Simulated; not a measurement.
# Cu2CaS2, LC-ωPBE: a self-consistent calculation at fixed positions

Program: an electronic-structure code (development build), plane waves with its own PAW datasets. The cell is strained, with displaced atoms. It was generated, and needn't be a real material.

## Input

Lengths are in Å, energies in eV and positions fractional. Keys for the starting density, mixing and convergence are left out.

```yaml
crystal:
  lattice:
    - [1.872878, 3.523801, 0.125657]
    - [-2.031046, 3.61512, 0.034796]
    - [0.150428, 0.15337, 6.614283]
  atoms:
    - { symbol: Cu, position: [0.378632, 0.229798, 0.319775], spin: 1.0 }
    - { symbol: Cu, position: [0.689792, 0.609797, 0.640121], spin: 1.0 }
    - { symbol: Ca, position: [0.012973, 0.980559, 0.981781] }
    - { symbol: S, position: [0.370768, 0.289036, 0.742339] }
    - { symbol: S, position: [0.691736, 0.5858, 0.274761] }
kpoints:
  mp_grid: { grid: [3, 3, 2], shift: [0, 0, 0] }
magnetization:
  spin_polarized: true
scf:
  occupations: { method: fermi_dirac }
hamiltonian:
  pseudopotentials: { kind: paw }
  xc: lc_wpbe
basis:
  ecutwfc: 420
```

## Result

The hybrid ran on the mesh above. Its free energy and density were then corrected to a 5×5×3 mesh, by adding the change that a PBE run showed between the two meshes.

- Free energy: -16882.3231 eV per cell, -3376.4646 eV per atom (its zero depends on the PAW datasets)
- Valence electrons: 60
- k-points at the start of the run: 10
- Spin: collinear, with every site's spin moment under 0.01 μB

Electrons near each atom are the smooth valence density's integral over a sphere (radii in Å: Cu 1.40, Ca 1.40, S 1.32). The spheres may overlap, only waves up to 11 Å⁻¹ are summed, and the values aren't ionic charges.

| Atom | Electrons |
|---|---|
| Cu 1 | 18.58 |
| Cu 2 | 18.53 |
| Ca 3 | 8.40 |
| S 4 | 5.48 |
| S 5 | 5.51 |

Long-wave Fourier components of the smooth valence density, as its integral over the cell times exp(-iG·r), in electrons:

| h k l | d, Å | Re | Im |
|---|---|---|---|
| 0 0 1 | 6.604 | -11.5 | -1.36 |
| 1 1 0 | 3.564 | -13.0 | -5.24 |
| 0 1 0 | 3.490 | -7.46 | -6.32 |
| 1 0 0 | 3.354 | -13.9 | 3.80 |
| 0 0 2 | 3.302 | -12.8 | -1.23 |
| 1 1 1 | 3.200 | 27.9 | 12.3 |
| 0 1 -1 | 3.110 | 29.0 | 8.94 |
| 1 1 -1 | 3.076 | -0.74 | -0.98 |
| 1 0 1 | 3.070 | -1.39 | -0.01 |
| 0 1 1 | 3.061 | -4.12 | -7.40 |
| 1 0 -1 | 2.917 | 28.5 | -10.1 |
| 1 1 2 | 2.481 | -5.07 | -5.46 |
| 1 0 2 | 2.431 | 31.6 | 1.26 |
| 0 1 -2 | 2.422 | -10.6 | -3.78 |

This state isn't known to be the ground state.
